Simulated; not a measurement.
# Au2BiLu, r2SCAN: a self-consistent calculation at fixed positions

Program: an electronic-structure code (development build), plane waves with its own PAW datasets. The cell is a known structure type with other elements put in, then strained and with its atoms displaced. It was generated, and needn't be a real material.

## Input

Lengths are in Å, energies in eV and positions fractional. Keys for the starting density, mixing and convergence are left out.

```yaml
crystal:
  lattice:
    - [0.016771, 3.470064, 3.517384]
    - [3.549441, 0.018188, 3.515966]
    - [3.552457, 3.471663, 0.015172]
  atoms:
    - { symbol: Au, position: [0.240295, 0.254788, 0.241485] }
    - { symbol: Au, position: [0.772792, 0.753395, 0.737932] }
    - { symbol: Bi, position: [0.043186, 0.003436, 0.976837] }
    - { symbol: Lu, position: [0.497009, 0.488488, 0.51749] }
kpoints:
  mp_grid: { grid: [5, 5, 5], shift: [0.0, 0.5, 0.5] }
magnetization:
  spin_polarized: false
scf:
  occupations: { method: fermi_dirac, width: 0.0713 }
  lower_state_search: "off"
hamiltonian:
  pseudopotentials: { kind: paw }
  xc: r2scan
basis:
  ecutwfc: 500
```

## Result

- Free energy: -53483.6281 eV per cell, -13370.9070 eV per atom (its zero depends on the PAW datasets)
- Energy extrapolated to zero smearing: -53483.6188 eV per cell
- Valence electrons: 78
- k-points at the start of the run: 63
- Spin: not polarised

Electrons near each atom are the smooth valence density's integral over a sphere (radii in Å: Au 1.40, Bi 1.40, Lu 1.40). The spheres may overlap, only waves up to 11 Å⁻¹ are summed, and the values aren't ionic charges.

| Atom | Electrons |
|---|---|
| Au 1 | 17.96 |
| Au 2 | 17.96 |
| Bi 3 | 12.90 |
| Lu 4 | 22.81 |

Long-wave Fourier components of the smooth valence density, as its integral over the cell times exp(-iG·r), in electrons:

| h k l | d, Å | Re | Im |
|---|---|---|---|
| 1 1 1 | 4.065 | -12.2 | -1.14 |
| 0 0 1 | 4.042 | -9.84 | 3.65 |
| 1 0 0 | 4.040 | -6.97 | -3.25 |
| 0 1 0 | 4.037 | -9.61 | -1.65 |
| 0 1 1 | 3.542 | 1.15 | -0.62 |
| 1 1 0 | 3.509 | 0.93 | 0.86 |
| 1 0 1 | 3.462 | 1.20 | -3.45 |
| 1 2 1 | 2.498 | 40.7 | -0.77 |
| 1 0 -1 | 2.488 | 39.8 | -2.60 |
| 1 1 2 | 2.483 | 40.4 | -0.75 |
| 2 1 1 | 2.470 | 39.5 | -3.31 |
| 1 -1 0 | 2.469 | 40.0 | -2.62 |
| 0 1 -1 | 2.458 | 39.8 | -0.01 |
| 1 2 2 | 2.136 | -7.34 | 0.68 |

This state isn't known to be the ground state.
